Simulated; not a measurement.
# O12Ba, r2SCAN: a self-consistent calculation at fixed positions

Program: an electronic-structure code (development build), plane waves with its own PAW datasets. The system is an isolated atom, molecule or cluster in a periodic box.

## Input

Lengths are in Å, energies in eV and positions fractional. Keys for the starting density, mixing and convergence are left out.

```yaml
crystal:
  lattice:
    - [17.022156, 0.0, 0.0]
    - [0.0, 17.077371, 0.0]
    - [0.0, 0.0, 16.556957]
  atoms:
    - { symbol: O, position: [0.426515893, 0.652049586, 0.472100796] }
    - { symbol: O, position: [0.390183796, 0.558639546, 0.62076418] }
    - { symbol: O, position: [0.549393115, 0.62276216, 0.597512239] }
    - { symbol: O, position: [0.384902944, 0.526097377, 0.380819549] }
    - { symbol: O, position: [0.349079071, 0.431300602, 0.530120891] }
    - { symbol: O, position: [0.457493118, 0.370198414, 0.405718688] }
    - { symbol: O, position: [0.650920929, 0.56229744, 0.487712611] }
    - { symbol: O, position: [0.596743758, 0.430084563, 0.384627914] }
    - { symbol: O, position: [0.525217063, 0.591030906, 0.358887102] }
    - { symbol: Ba, position: [0.496558077, 0.497616912, 0.50300754] }
    - { symbol: O, position: [0.563589825, 0.347950414, 0.519626078] }
    - { symbol: O, position: [0.61507174, 0.481952591, 0.624901378] }
    - { symbol: O, position: [0.455841089, 0.415534911, 0.641112898] }
kpoints:
  mp_grid: { grid: [1, 1, 1], shift: [0.0, 0.0, 0.0] }
magnetization:
  spin_polarized: false
scf:
  occupations: { method: gaussian, width: 0.0146 }
  lower_state_search: "off"
hamiltonian:
  pseudopotentials: { kind: paw }
  xc: r2scan
basis:
  ecutwfc: 500
```

## Result

- Free energy: -12714.7401 eV per cell, -978.0569 eV per atom (its zero depends on the PAW datasets)
- Energy extrapolated to zero smearing: -12714.7264 eV per cell
- Valence electrons: 82
- k-points at the start of the run: 1
- Spin: not polarised

Electrons near each atom are the smooth valence density's integral over a sphere (radii in Å: O 0.95, Ba 1.40). The spheres may overlap, only waves up to 11 Å⁻¹ are summed, and the values aren't ionic charges.

| Atom | Electrons |
|---|---|
| O 1 | 5.04 |
| O 2 | 5.05 |
| O 3 | 5.05 |
| O 4 | 5.05 |
| O 5 | 5.06 |
| O 6 | 5.05 |
| O 7 | 5.05 |
| O 8 | 5.05 |
| O 9 | 5.04 |
| Ba 10 | 7.36 |
| O 11 | 5.05 |
| O 12 | 5.05 |
| O 13 | 5.06 |

Long-wave Fourier components of the smooth valence density, as its integral over the cell times exp(-iG·r), in electrons:

| h k l | d, Å | Re | Im |
|---|---|---|---|
| 0 1 0 | 17.077 | -68.3 | -0.42 |
| 1 0 0 | 17.022 | -68.5 | -1.38 |
| 0 0 1 | 16.557 | -67.5 | 0.94 |
| 1 1 0 | 12.056 | 56.7 | 1.67 |
| 1 -1 0 | 12.056 | 56.1 | 0.60 |
| 0 1 1 | 11.887 | 55.8 | -0.78 |
| 0 1 -1 | 11.887 | 55.7 | 1.83 |
| 1 0 1 | 11.869 | 56.1 | 0.72 |
| 1 0 -1 | 11.869 | 56.0 | 1.21 |
| 1 1 1 | 9.746 | -46.2 | -1.66 |
| 1 1 -1 | 9.746 | -45.7 | -1.13 |
| 1 -1 1 | 9.746 | -45.6 | 1.41 |
| 1 -1 -1 | 9.746 | -45.5 | -1.67 |
| 0 2 0 | 8.539 | 36.2 | 0.31 |

This state isn't known to be the ground state.
